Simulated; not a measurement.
# MgLi2Pb, PBE: a self-consistent calculation at fixed positions

Program: an electronic-structure code (development build), plane waves with its own PAW datasets. The cell is a crystal's, with a point defect. It was generated, and needn't be a real material.

## Input

Lengths are in Å, energies in eV and positions fractional. Keys for the starting density, mixing and convergence are left out.

```yaml
crystal:
  lattice:
    - [-0.034589, 3.34259, 3.466278]
    - [3.229034, 0.02889, 3.402799]
    - [3.459341, 3.509418, -0.201417]
  atoms:
    - { symbol: Mg, position: [0.004311, 0.006941, 0.933538] }
    - { symbol: Li, position: [0.52196, 0.486672, 0.507758] }
    - { symbol: Pb, position: [0.307301, 0.220162, 0.220319] }
    - { symbol: Li, position: [0.783383, 0.711273, 0.768266] }
kpoints:
  mp_grid: { grid: [5, 5, 4], shift: [0.5, 0.5, 0.5] }
magnetization:
  spin_polarized: false
scf:
  occupations: { method: fermi_dirac, width: 0.1153 }
  lower_state_search: "off"
hamiltonian:
  pseudopotentials: { kind: paw }
  xc: pbe
basis:
  ecutwfc: 420
```

## Result

- Free energy: -14240.3451 eV per cell, -3560.0863 eV per atom (its zero depends on the PAW datasets)
- Energy extrapolated to zero smearing: -14240.3248 eV per cell
- Valence electrons: 30
- k-points at the start of the run: 50
- Spin: not polarised

Electrons near each atom are the smooth valence density's integral over a sphere (radii in Å: Mg 1.40, Li 1.40, Pb 1.40). The spheres may overlap, only waves up to 11 Å⁻¹ are summed, and the values aren't ionic charges.

| Atom | Electrons |
|---|---|
| Mg 1 | 8.95 |
| Li 2 | 2.64 |
| Pb 3 | 12.18 |
| Li 4 | 2.58 |

Long-wave Fourier components of the smooth valence density, as the integral over the cell of the density times exp(-iG·r), in electrons:

| h k l | d, Å | Re | Im |
|---|---|---|---|
| 0 0 1 | 4.195 | 7.31 | -4.27 |
| 1 0 0 | 3.931 | 2.85 | -6.79 |
| 1 1 1 | 3.886 | 4.96 | 10.2 |
| 0 1 0 | 3.834 | 6.94 | -7.71 |
| 1 1 0 | 3.526 | -1.05 | 0.79 |
| 1 0 1 | 3.406 | -1.38 | 4.59 |
| 0 1 1 | 3.350 | -0.85 | -0.53 |
| 1 0 -1 | 2.525 | 14.3 | -6.21 |
| 0 1 -1 | 2.495 | 14.9 | -2.07 |
| 1 1 2 | 2.458 | 13.6 | 5.04 |
| 2 1 1 | 2.406 | 14.5 | -0.76 |
| 1 2 1 | 2.342 | 14.5 | 3.19 |
| 1 -1 0 | 2.325 | 13.8 | -3.72 |
| 1 1 -1 | 2.191 | 1.85 | -5.85 |

This state isn't known to be the ground state.
